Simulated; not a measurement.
# Ni4Nb4P8, PBE: a self-consistent calculation at fixed positions

Program: an electronic-structure code (development build), plane waves with its own PAW datasets. The cell is strained, with displaced atoms. It was generated, and needn't be a real material.

## Input

Lengths are in Å, energies in eV and positions fractional. Keys for the starting density, mixing and convergence are left out.

```yaml
crystal:
  lattice:
    - [5.286911, 0.075535, -0.0701]
    - [0.046702, 3.198358, -0.000167]
    - [-0.157444, -0.000608, 11.883289]
  atoms:
    - { symbol: Ni, position: [0.028354, 0.257395, 0.407523] }
    - { symbol: Ni, position: [0.48358, 0.815175, 0.928398] }
    - { symbol: Ni, position: [0.536083, 0.259431, 0.068968] }
    - { symbol: Ni, position: [0.000386, 0.748408, 0.585788] }
    - { symbol: Nb, position: [0.011525, 0.252259, 0.187843] }
    - { symbol: Nb, position: [0.505728, 0.768244, 0.662948] }
    - { symbol: Nb, position: [0.567636, 0.278745, 0.344794] }
    - { symbol: Nb, position: [0.009855, 0.657633, 0.85161] }
    - { symbol: P, position: [0.233703, 0.210535, 0.968918] }
    - { symbol: P, position: [0.338048, 0.740987, 0.445463] }
    - { symbol: P, position: [0.715009, 0.244241, 0.533934] }
    - { symbol: P, position: [0.785337, 0.791429, 0.025164] }
    - { symbol: P, position: [0.131483, 0.262193, 0.697551] }
    - { symbol: P, position: [0.379723, 0.767315, 0.196531] }
    - { symbol: P, position: [0.64844, 0.272462, 0.796402] }
    - { symbol: P, position: [0.859708, 0.734528, 0.299947] }
kpoints:
  mp_grid: { grid: [4, 6, 2], shift: [0.5, 0.0, 0.0] }
magnetization:
  spin_polarized: false
scf:
  occupations: { method: fermi_dirac }
  lower_state_search: "off"
hamiltonian:
  pseudopotentials: { kind: paw }
  xc: pbe
basis:
  ecutwfc: 420
```

## Result

- Free energy: -47617.2731 eV per cell, -2976.0796 eV per atom (its zero depends on the PAW datasets)
- Energy extrapolated to zero smearing: -47617.1900 eV per cell
- Valence electrons: 164
- k-points at the start of the run: 24
- Spin: not polarised

Electrons near each atom are the smooth valence density's integral over a sphere (radii in Å: Ni 1.38, Nb 1.40, P 1.39). The spheres may overlap, only waves up to 11 Å⁻¹ are summed, and the values aren't ionic charges.

| Atom | Electrons |
|---|---|
| Ni 1 | 18.54 |
| Ni 2 | 19.11 |
| Ni 3 | 18.93 |
| Ni 4 | 18.42 |
| Nb 5 | 11.96 |
| Nb 6 | 11.84 |
| Nb 7 | 12.32 |
| Nb 8 | 11.95 |
| P 9 | 6.12 |
| P 10 | 5.13 |
| P 11 | 5.27 |
| P 12 | 5.69 |
| P 13 | 5.22 |
| P 14 | 4.95 |
| P 15 | 5.16 |
| P 16 | 5.99 |

Long-wave Fourier components of the smooth valence density, as its integral over the cell times exp(-iG·r), in electrons:

| h k l | d, Å | Re | Im |
|---|---|---|---|
| 0 0 1 | 11.880 | 0.87 | -1.92 |
| 0 0 2 | 5.940 | 17.0 | 4.92 |
| 1 0 0 | 5.284 | -0.43 | 3.27 |
| 1 0 -1 | 4.876 | -38.0 | 2.58 |
| 1 0 1 | 4.781 | -31.5 | -1.60 |
| 1 0 -2 | 4.001 | -11.4 | -2.47 |
| 0 0 3 | 3.960 | 13.0 | 4.95 |
| 1 0 2 | 3.897 | -5.54 | 1.24 |
| 1 0 -3 | 3.210 | -27.9 | -3.32 |
| 0 1 0 | 3.197 | -0.15 | -2.33 |
| 1 0 3 | 3.129 | -22.4 | 10.2 |
| 0 1 1 | 3.088 | -36.1 | 1.26 |
| 0 1 -1 | 3.087 | 44.0 | -1.51 |
| 0 0 4 | 2.970 | -30.0 | 3.03 |

This state isn't known to be the ground state.
